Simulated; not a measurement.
# CrYb3C4, r2SCAN: a self-consistent calculation at fixed positions

Program: an electronic-structure code (development build), plane waves with its own PAW datasets. The cell is a known structure type with other elements put in, at an estimated volume. It was generated, and needn't be a real material.

## Input

Lengths are in Å, energies in eV and positions fractional. Keys for the starting density, mixing and convergence are left out.

```yaml
crystal:
  lattice:
    - [0.0, 4.54920341, 0.0]
    - [3.53371103, 0.0, 0.0]
    - [1.76685551, 2.27460121, -6.24014678]
  atoms:
    - { symbol: Cr, position: [0.0, 0.5, 0.0] }
    - { symbol: Yb, position: [0.5, 0.0, 0.0] }
    - { symbol: Yb, position: [0.81196, 0.81196, 0.37608] }
    - { symbol: Yb, position: [0.18804, 0.18804, 0.62392] }
    - { symbol: C, position: [0.4584, 0.6248, 0.7504] }
    - { symbol: C, position: [0.7912, 0.6248, 0.7504] }
    - { symbol: C, position: [0.5416, 0.3752, 0.2496] }
    - { symbol: C, position: [0.2088, 0.3752, 0.2496] }
kpoints:
  mp_grid: { grid: [4, 5, 3], shift: [0.5, 0.0, 0.0] }
magnetization:
  spin_polarized: false
scf:
  occupations: { method: fermi_dirac, width: 0.0219 }
  lower_state_search: standard
hamiltonian:
  pseudopotentials: { kind: paw }
  xc: r2scan
basis:
  ecutwfc: 500
```

## Result

- Free energy: -45807.5008 eV per cell, -5725.9376 eV per atom (its zero depends on the PAW datasets)
- Energy extrapolated to zero smearing: -45807.4954 eV per cell
- Valence electrons: 102
- k-points at the start of the run: 30
- Spin: not polarised

Electrons near each atom are the smooth valence density's integral over a sphere (radii in Å: Cr 1.40, Yb 1.40, C 1.06). The spheres may overlap, only waves up to 11 Å⁻¹ are summed, and the values aren't ionic charges.

| Atom | Electrons |
|---|---|
| Cr 1 | 13.69 |
| Yb 2 | 22.44 |
| Yb 3 | 22.34 |
| Yb 4 | 22.34 |
| C 5 | 4.03 |
| C 6 | 4.03 |
| C 7 | 4.03 |
| C 8 | 4.03 |

Long-wave Fourier components of the smooth valence density, as its integral over the cell times exp(-iG·r), in electrons:

| h k l | d, Å | Re | Im |
|---|---|---|---|
| 0 0 1 | 6.240 | 3.57 | 0.00 |
| 1 0 0 | 4.274 | 2.30 | 0.00 |
| 1 0 1 | 4.274 | 2.30 | 0.00 |
| 0 1 0 | 3.400 | 13.4 | 0.00 |
| 0 1 1 | 3.400 | 13.4 | 0.00 |
| 0 0 2 | 3.120 | 17.1 | 0.00 |
| 1 0 2 | 3.070 | -34.5 | 0.00 |
| 1 0 -1 | 3.070 | -34.5 | 0.00 |
| 1 1 1 | 2.791 | 11.3 | 0.00 |
| 1 -1 0 | 2.791 | 11.3 | 0.00 |
| 0 1 2 | 2.693 | -15.4 | 0.00 |
| 0 1 -1 | 2.693 | -15.4 | 0.00 |
| 1 -1 -1 | 2.547 | -44.0 | 0.00 |
| 1 1 0 | 2.547 | -44.0 | 0.00 |

This state isn't known to be the ground state.
